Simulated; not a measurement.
# Ge2YbCr2, a composed functional: a self-consistent calculation at fixed positions

Program: an electronic-structure code (development build), plane waves with its own PAW datasets. The cell is a known structure type with other elements put in, at an estimated volume. It was generated, and needn't be a real material.

## Input

Lengths are in Å, energies in eV and positions fractional. Keys for the starting density, mixing and convergence are left out.

```yaml
crystal:
  lattice:
    - [0.0, 4.05652473, 0.0]
    - [4.05652473, 0.0, 0.0]
    - [2.02826287, 2.02826287, -5.02571664]
  atoms:
    - { symbol: Ge, position: [0.375, 0.375, 0.25] }
    - { symbol: Ge, position: [0.625, 0.625, 0.75] }
    - { symbol: Yb, position: [0.0, 0.0, 0.0] }
    - { symbol: Cr, position: [0.75, 0.25, 0.5] }
    - { symbol: Cr, position: [0.25, 0.75, 0.5] }
kpoints:
  mp_grid: { grid: [5, 5, 4], shift: [0.0, 0.0, 0.5] }
magnetization:
  spin_polarized: false
scf:
  occupations: { method: fermi_dirac }
  lower_state_search: "off"
hamiltonian:
  pseudopotentials: { kind: paw }
  xc: { exchange: rpw86, correlation: pbe }
basis:
  ecutwfc: 420
```

## Result

- Free energy: -29318.7951 eV per cell, -5863.7590 eV per atom (its zero depends on the PAW datasets)
- Energy extrapolated to zero smearing: -29318.6436 eV per cell
- Valence electrons: 80
- k-points at the start of the run: 30
- Spin: not polarised

Electrons near each atom are the smooth valence density's integral over a sphere (radii in Å: Ge 1.40, Yb 1.40, Cr 1.40). The spheres may overlap, only waves up to 11 Å⁻¹ are summed, and the values aren't ionic charges.

| Atom | Electrons |
|---|---|
| Ge 1 | 13.55 |
| Ge 2 | 13.55 |
| Yb 3 | 22.10 |
| Cr 4 | 13.68 |
| Cr 5 | 13.68 |

Long-wave Fourier components of the smooth valence density, as its integral over the cell times exp(-iG·r), in electrons:

| h k l | d, Å | Re | Im |
|---|---|---|---|
| 0 0 1 | 5.026 | -3.56 | 0.00 |
| 0 1 0 | 3.762 | 3.06 | 0.00 |
| 0 1 1 | 3.762 | 3.06 | 0.00 |
| 1 0 0 | 3.762 | 3.06 | 0.00 |
| 1 0 1 | 3.762 | 3.06 | 0.00 |
| 1 1 1 | 2.868 | 16.6 | 0.00 |
| 1 -1 0 | 2.868 | 16.6 | 0.00 |
| 0 1 2 | 2.583 | 27.4 | 0.00 |
| 0 1 -1 | 2.583 | 27.4 | 0.00 |
| 1 0 2 | 2.583 | 27.4 | 0.00 |
| 1 0 -1 | 2.583 | 27.4 | 0.00 |
| 0 0 2 | 2.513 | 13.5 | 0.00 |
| 1 1 0 | 2.491 | 30.8 | 0.00 |
| 1 1 2 | 2.491 | 30.8 | 0.00 |

This state isn't known to be the ground state.
